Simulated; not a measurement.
# SrSnHGa, PBE: a self-consistent calculation at fixed positions

Program: an electronic-structure code (development build), plane waves with its own PAW datasets. The cell is strained, with displaced atoms. It was generated, and needn't be a real material.

## Input

Lengths are in Å, energies in eV and positions fractional. Keys for the starting density, mixing and convergence are left out.

```yaml
crystal:
  lattice:
    - [4.414111, 0.056717, -0.013762]
    - [-2.157937, 3.891909, 0.057669]
    - [-0.015936, 0.06791, 5.3119]
  atoms:
    - { symbol: Sr, position: [0.996306, 0.997169, 0.992127] }
    - { symbol: Sn, position: [0.328164, 0.662624, 0.453707] }
    - { symbol: H, position: [0.663105, 0.336501, 0.938118] }
    - { symbol: Ga, position: [0.663938, 0.345265, 0.600154] }
kpoints:
  mp_grid: { grid: [5, 5, 4], shift: [0.0, 0.5, 0.5] }
magnetization:
  spin_polarized: false
scf:
  occupations: { method: fermi_dirac, width: 0.0102 }
  lower_state_search: "off"
hamiltonian:
  pseudopotentials: { kind: paw }
  xc: pbe
basis:
  ecutwfc: 420
```

## Result

- Free energy: -13369.0859 eV per cell, -3342.2715 eV per atom (its zero depends on the PAW datasets)
- Energy extrapolated to zero smearing: -13369.0859 eV per cell
- Valence electrons: 38
- k-points at the start of the run: 50
- Spin: not polarised

Electrons near each atom are the smooth valence density's integral over a sphere (radii in Å: Sr 1.40, Sn 1.40, H 0.66, Ga 1.40). The spheres may overlap, only waves up to 11 Å⁻¹ are summed, and the values aren't ionic charges.

| Atom | Electrons |
|---|---|
| Sr 1 | 8.00 |
| Sn 2 | 12.35 |
| H 3 | 0.65 |
| Ga 4 | 12.11 |

Long-wave Fourier components of the smooth valence density, as its integral over the cell times exp(-iG·r), in electrons:

| h k l | d, Å | Re | Im |
|---|---|---|---|
| 0 0 1 | 5.311 | -12.0 | 4.08 |
| 0 1 0 | 3.918 | -5.48 | -0.59 |
| 1 0 0 | 3.888 | -4.50 | 0.88 |
| 1 -1 0 | 3.804 | -3.82 | -1.48 |
| 0 1 1 | 3.193 | 20.1 | -2.96 |
| 1 0 1 | 3.147 | 5.08 | -0.13 |
| 1 0 -1 | 3.127 | 19.2 | 2.94 |
| 1 -1 -1 | 3.119 | 4.40 | 0.18 |
| 0 1 -1 | 3.115 | 6.03 | 0.50 |
| 1 -1 1 | 3.066 | 18.7 | -1.60 |
| 0 0 2 | 2.655 | 13.0 | -3.26 |
| 1 1 0 | 2.273 | 17.3 | 0.04 |
| 0 1 2 | 2.225 | -9.47 | 4.42 |
| 1 -2 0 | 2.223 | 16.8 | 1.13 |

This state isn't known to be the ground state.
